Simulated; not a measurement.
# Co3Ti, a composed functional: a self-consistent calculation at fixed positions

Program: an electronic-structure code (development build), plane waves with its own PAW datasets. The cell is a slab in vacuum. It was generated, and needn't be a real material.

## Input

Lengths are in Å, energies in eV and positions fractional. Keys for the starting density, mixing and convergence are left out.

```yaml
crystal:
  lattice:
    - [5.103877, 0.0, 0.0]
    - [-0.129529, 3.651606, 0.0]
    - [0.0, 0.0, 18.32510181]
  atoms:
    - { symbol: Co, position: [0.880863, 0.504964, 0.53580651], spin: 3.0 }
    - { symbol: Co, position: [0.380875, 0.489873, 0.53615537], spin: 3.0 }
    - { symbol: Co, position: [0.631184, 0.009754, 0.46437805], spin: 3.0 }
    - { symbol: Ti, position: [0.12253, 0.988847, 0.46384463], spin: 1.0 }
kpoints:
  mp_grid: { grid: [4, 5, 1], shift: [0.0, 0.5, 0.0] }
magnetization:
  spin_polarized: true
scf:
  occupations: { method: fermi_dirac }
hamiltonian:
  pseudopotentials: { kind: paw }
  xc: { exchange: { rpbe: 0.63, slater: 0.37 }, correlation: vwn5 }
efield:
  axis: 3
  dipole_correction: true
basis:
  ecutwfc: 420
```

## Result

- Free energy: -17867.8355 eV per cell, -4466.9589 eV per atom (its zero depends on the PAW datasets)
- Energy extrapolated to zero smearing: -17867.7075 eV per cell
- Valence electrons: 63
- k-points at the start of the run: 11
- Spin: collinear
- Total spin moment of the cell: about 3.5 μB

Electrons near each atom are the smooth valence density's integral over a sphere (radii in Å: Co 1.39, Ti 1.40). The spheres may overlap, only waves up to 11 Å⁻¹ are summed, and the values aren't ionic charges. The spin moments are the program's own, from other spheres that don't overlap.

| Atom | Electrons | Spin moment, μB |
|---|---|---|
| Co 1 | 16.41 | 1.55 |
| Co 2 | 16.37 | 1.62 |
| Co 3 | 16.39 | 1.57 |
| Ti 4 | 10.85 | -0.84 |

Long-wave Fourier components of the smooth valence density, as its integral over the cell times exp(-iG·r), in electrons:

| h k l | d, Å | Re | Im |
|---|---|---|---|
| 0 0 1 | 18.325 | -60.7 | 1.17 |
| 0 0 2 | 9.163 | 54.3 | -2.33 |
| 0 0 3 | 6.108 | -44.8 | 3.39 |
| 1 0 0 | 5.101 | -3.30 | 4.36 |
| 1 0 1 | 4.914 | 4.24 | -3.48 |
| 1 0 -1 | 4.914 | 2.17 | -5.00 |
| 0 0 4 | 4.581 | 33.6 | -4.26 |
| 1 0 2 | 4.457 | -4.92 | 2.44 |
| 1 0 -2 | 4.457 | -0.95 | 5.36 |
| 1 0 3 | 3.915 | 5.29 | -1.30 |
| 1 0 -3 | 3.915 | -0.26 | -5.42 |
| 0 0 5 | 3.665 | -21.7 | 4.85 |
| 0 1 0 | 3.652 | -5.41 | -0.71 |
| 0 1 1 | 3.581 | 5.30 | -10.1 |

This state isn't known to be the ground state.
